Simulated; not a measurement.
# Rb2Co2Cl6, a composed functional: a self-consistent calculation at fixed positions

Program: an electronic-structure code (development build), plane waves with its own PAW datasets. The cell is a known structure type with other elements put in, at an estimated volume. It was generated, and needn't be a real material.

## Input

Lengths are in Å, energies in eV and positions fractional. Keys for the starting density, mixing and convergence are left out.

```yaml
crystal:
  lattice:
    - [7.168937, 0.0, 0.0]
    - [-3.584468, 6.208483, 0.0]
    - [0.0, 0.0, 6.003894]
  atoms:
    - { symbol: Rb, position: [0.3333, 0.6667, 0.75] }
    - { symbol: Rb, position: [0.6666, 0.3333, 0.25] }
    - { symbol: Co, position: [0.0, 0.0, 0.0] }
    - { symbol: Co, position: [0.0, 0.0, 0.5] }
    - { symbol: Cl, position: [0.1545, 0.8455, 0.25] }
    - { symbol: Cl, position: [0.309, 0.1545, 0.75] }
    - { symbol: Cl, position: [0.1545, 0.309, 0.25] }
    - { symbol: Cl, position: [0.8455, 0.1545, 0.75] }
    - { symbol: Cl, position: [0.691, 0.8455, 0.25] }
    - { symbol: Cl, position: [0.8455, 0.691, 0.75] }
kpoints:
  mp_grid: { grid: [3, 3, 3], shift: [0.0, 0.0, 0.0] }
magnetization:
  spin_polarized: false
scf:
  occupations: { method: fermi_dirac, width: 0.0876 }
  lower_state_search: "off"
hamiltonian:
  pseudopotentials: { kind: paw }
  xc: { exchange: { rpbe: 0.46, rpw86: 0.54 }, correlation: lda }
basis:
  ecutwfc: 420
```

## Result

- Free energy: -23666.7042 eV per cell, -2366.6704 eV per atom (its zero depends on the PAW datasets)
- Energy extrapolated to zero smearing: -23666.5563 eV per cell
- Valence electrons: 94
- k-points at the start of the run: 8
- Spin: not polarised

Electrons near each atom are the smooth valence density's integral over a sphere (radii in Å: Rb 1.40, Co 1.39, Cl 1.28). The spheres may overlap, only waves up to 11 Å⁻¹ are summed, and the values aren't ionic charges.

| Atom | Electrons |
|---|---|
| Rb 1 | 7.44 |
| Rb 2 | 7.44 |
| Co 3 | 16.36 |
| Co 4 | 16.36 |
| Cl 5 | 6.26 |
| Cl 6 | 6.26 |
| Cl 7 | 6.26 |
| Cl 8 | 6.26 |
| Cl 9 | 6.26 |
| Cl 10 | 6.26 |

Long-wave Fourier components of the smooth valence density, as its integral over the cell times exp(-iG·r), in electrons:

| h k l | d, Å | Re | Im |
|---|---|---|---|
| 0 1 0 | 6.208 | 33.2 | 0.00 |
| 1 0 0 | 6.208 | 33.2 | 0.00 |
| 1 -1 0 | 6.208 | 33.2 | 0.00 |
| 0 1 1 | 4.316 | -2.88 | 0.00 |
| 0 1 -1 | 4.316 | 2.88 | 0.00 |
| 1 0 1 | 4.316 | 2.88 | 0.00 |
| 1 0 -1 | 4.316 | -2.88 | 0.00 |
| 1 -1 1 | 4.316 | -2.88 | 0.00 |
| 1 -1 -1 | 4.316 | 2.88 | 0.00 |
| 1 1 0 | 3.584 | 28.7 | 0.00 |
| 1 -2 0 | 3.584 | 28.7 | 0.00 |
| 2 -1 0 | 3.584 | 28.7 | 0.01 |
| 0 2 0 | 3.104 | 10.3 | 0.00 |
| 2 0 0 | 3.104 | 10.3 | 0.00 |

This state isn't known to be the ground state.
